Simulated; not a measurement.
# YbOs2Si2, PBE: a self-consistent calculation at fixed positions

Program: an electronic-structure code (development build), plane waves with its own PAW datasets. The cell is a slab in vacuum. It was generated, and needn't be a real material.

## Input

Lengths are in Å, energies in eV and positions fractional. Keys for the starting density, mixing and convergence are left out.

```yaml
crystal:
  lattice:
    - [5.555493, 0.0, 0.0]
    - [-0.265023, 5.797319, 0.0]
    - [0.0, 0.0, 10.404202]
  atoms:
    - { symbol: Yb, position: [0.87566, 0.239252, 0.095942] }
    - { symbol: Os, position: [0.380216, 0.997185, 0.12163] }
    - { symbol: Os, position: [0.378464, 0.520773, 0.114246] }
    - { symbol: Si, position: [0.676797, 0.7786, 0.064979] }
    - { symbol: Si, position: [0.052415, 0.765183, 0.166843] }
kpoints:
  mp_grid: { grid: [3, 3, 1], shift: [0.5, 0.0, 0.0] }
magnetization:
  spin_polarized: false
scf:
  occupations: { method: fermi_dirac }
  lower_state_search: "off"
hamiltonian:
  pseudopotentials: { kind: paw }
  xc: pbe
basis:
  ecutwfc: 420
```

## Result

- Free energy: -37829.6134 eV per cell, -7565.9227 eV per atom (its zero depends on the PAW datasets)
- Energy extrapolated to zero smearing: -37829.4444 eV per cell
- Valence electrons: 64
- k-points at the start of the run: 5
- Spin: not polarised

Electrons near each atom are the smooth valence density's integral over a sphere (radii in Å: Yb 1.40, Os 1.40, Si 1.40). The spheres may overlap, only waves up to 11 Å⁻¹ are summed, and the values aren't ionic charges.

| Atom | Electrons |
|---|---|
| Yb 1 | 21.96 |
| Os 2 | 14.86 |
| Os 3 | 14.72 |
| Si 4 | 3.98 |
| Si 5 | 3.65 |

Long-wave Fourier components of the smooth valence density, as its integral over the cell times exp(-iG·r), in electrons:

| h k l | d, Å | Re | Im |
|---|---|---|---|
| 0 0 1 | 10.404 | 46.4 | -38.1 |
| 0 1 0 | 5.797 | 2.35 | -13.3 |
| 1 0 0 | 5.550 | -3.54 | -2.40 |
| 0 0 2 | 5.202 | 10.2 | -49.5 |
| 0 1 1 | 5.064 | -5.65 | -13.4 |
| 0 1 -1 | 5.064 | 8.44 | -9.95 |
| 1 0 1 | 4.897 | -5.38 | 3.14 |
| 1 0 -1 | 4.897 | 1.79 | -2.57 |
| 1 -1 0 | 4.104 | -12.6 | 14.9 |
| 1 1 0 | 3.921 | 14.0 | -12.3 |
| 0 1 2 | 3.872 | -13.2 | -7.91 |
| 0 1 -2 | 3.872 | 12.4 | -4.30 |
| 1 -1 1 | 3.817 | -2.12 | 20.5 |
| 1 -1 -1 | 3.817 | -17.1 | 4.97 |

This state isn't known to be the ground state.
